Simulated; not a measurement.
# Mn2N2, PBE +U: a self-consistent calculation at fixed positions

Program: an electronic-structure code (development build), plane waves with its own PAW datasets. The cell is a known structure type with other elements put in, at an estimated volume. It was generated, and needn't be a real material.

## Input

Lengths are in Å, energies in eV and positions fractional. Keys for the starting density, mixing and convergence are left out.

```yaml
crystal:
  lattice:
    - [4.23580939, 2.1179047, 2.1179047]
    - [2.1179047, 4.23580939, 2.1179047]
    - [2.1179047, 2.1179047, 4.23580939]
  atoms:
    - { symbol: Mn, position: [0.0, 0.0, 0.0], spin: 2.8 }
    - { symbol: Mn, position: [0.5, 0.5, 0.5], spin: -2.8 }
    - { symbol: "N", position: [0.25, 0.25, 0.25] }
    - { symbol: "N", position: [0.75, 0.75, 0.75] }
  symmetry: { detect: false, time_reversal: true }
kpoints:
  mp_grid: { grid: [7, 7, 7], shift: [0.0, 0.0, 0.0] }
magnetization:
  spin_polarized: true
scf:
  occupations: { method: fermi_dirac, width: 0.0339 }
hamiltonian:
  pseudopotentials: { kind: paw }
  xc: pbe
  hubbard:
    projectors: all-electron-ortho-atomic
    sites: [{ species: Mn, l: d, u_eff: 5.53 }]
basis:
  ecutwfc: 420
```

## Result

- Free energy: -8561.3153 eV per cell, -2140.3288 eV per atom (its zero depends on the PAW datasets)
- Energy extrapolated to zero smearing: -8561.3133 eV per cell
- Valence electrons: 40
- k-points at the start of the run: 172
- Spin: collinear
- Total spin moment of the cell: about -8.0 μB

Electrons near each atom are the smooth valence density's integral over a sphere (radii in Å: Mn 1.40, N 1.02). The spheres may overlap, only waves up to 11 Å⁻¹ are summed, and the values aren't ionic charges. The spin moments are the program's own, from other spheres that don't overlap.

| Atom | Electrons | Spin moment, μB |
|---|---|---|
| Mn 1 | 14.75 | -3.81 |
| Mn 2 | 14.75 | -3.81 |
| N 3 | 4.95 | 0.28 |
| N 4 | 4.95 | 0.28 |

Long-wave Fourier components of the smooth valence density, as its integral over the cell times exp(-iG·r), in electrons:

| h k l | d, Å | Re | Im |
|---|---|---|---|
| 2 2 2 | 2.446 | 12.3 | 0.00 |
| 0 1 1 | 2.446 | 12.3 | 0.00 |
| 1 0 1 | 2.446 | 12.3 | 0.00 |
| 1 1 0 | 2.446 | 12.3 | 0.00 |
| 1 2 1 | 2.118 | 20.5 | 0.00 |
| 1 1 2 | 2.118 | 20.5 | 0.00 |
| 2 1 1 | 2.118 | 20.5 | 0.00 |
| 2 3 3 | 1.498 | 12.5 | 0.00 |
| 3 2 3 | 1.498 | 12.5 | 0.00 |
| 3 3 2 | 1.498 | 12.5 | 0.00 |
| 0 1 -1 | 1.498 | 12.5 | 0.00 |
| 1 0 -1 | 1.498 | 12.5 | 0.00 |
| 1 -1 0 | 1.498 | 12.5 | 0.00 |
| 3 3 4 | 1.277 | 6.72 | 0.00 |

This state isn't known to be the ground state.
